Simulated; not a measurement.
# I5Au2, a composed functional: a self-consistent calculation at fixed positions

Program: an electronic-structure code (development build), plane waves with its own PAW datasets. The cell is a crystal's, with a point defect. It was generated, and needn't be a real material.

## Input

Lengths are in Å, energies in eV and positions fractional. Keys for the starting density, mixing and convergence are left out.

```yaml
crystal:
  lattice:
    - [6.827115, 0.093603, 0.036445]
    - [0.093603, 6.84997, -0.038399]
    - [0.036445, -0.038399, 7.080641]
  atoms:
    - { symbol: I, position: [0.294347, 0.984567, 0.496135] }
    - { symbol: I, position: [0.48277, 0.776477, 0.021176] }
    - { symbol: I, position: [0.729062, 0.989483, 0.481644] }
    - { symbol: I, position: [0.511838, 0.192037, 0.978886] }
    - { symbol: I, position: [0.971535, 0.476341, 0.746486] }
    - { symbol: Au, position: [0.024489, 0.018651, 0.003781] }
    - { symbol: Au, position: [0.501928, 0.519786, 0.550953] }
kpoints:
  mp_grid: { grid: [3, 3, 3], shift: [0.5, 0.0, 0.0] }
magnetization:
  spin_polarized: false
scf:
  occupations: { method: fermi_dirac }
  lower_state_search: "off"
hamiltonian:
  pseudopotentials: { kind: paw }
  xc: { exchange: { b88: 0.4, rpbe: 0.6 }, correlation: lyp }
basis:
  ecutwfc: 420
```

## Result

- Free energy: -63931.1642 eV per cell, -9133.0235 eV per atom (its zero depends on the PAW datasets)
- Energy extrapolated to zero smearing: -63931.0774 eV per cell
- Valence electrons: 123
- k-points at the start of the run: 14
- Spin: not polarised

Electrons near each atom are the smooth valence density's integral over a sphere (radii in Å: I 1.40, Au 1.40). The spheres may overlap, only waves up to 11 Å⁻¹ are summed, and the values aren't ionic charges.

| Atom | Electrons |
|---|---|
| I 1 | 14.95 |
| I 2 | 14.97 |
| I 3 | 14.96 |
| I 4 | 14.96 |
| I 5 | 14.93 |
| Au 6 | 17.47 |
| Au 7 | 17.47 |

Long-wave Fourier components of the smooth valence density, as its integral over the cell times exp(-iG·r), in electrons:

| h k l | d, Å | Re | Im |
|---|---|---|---|
| 0 0 1 | 7.080 | 0.30 | 18.2 |
| 0 1 0 | 6.848 | 23.0 | 1.12 |
| 1 0 0 | 6.825 | -21.4 | 0.24 |
| 0 1 -1 | 4.950 | 5.60 | 15.2 |
| 1 0 1 | 4.940 | 7.07 | 5.04 |
| 1 1 0 | 4.902 | 7.67 | -11.3 |
| 0 1 1 | 4.895 | 15.5 | -25.4 |
| 1 0 -1 | 4.888 | 10.3 | -11.9 |
| 1 -1 0 | 4.769 | 2.01 | 2.45 |
| 1 1 -1 | 4.031 | -1.42 | 5.36 |
| 1 1 1 | 4.029 | 3.43 | -9.92 |
| 1 -1 1 | 3.984 | 1.91 | -10.3 |
| 1 -1 -1 | 3.928 | -6.08 | 6.09 |
| 0 0 2 | 3.540 | 56.8 | -5.93 |

This state isn't known to be the ground state.
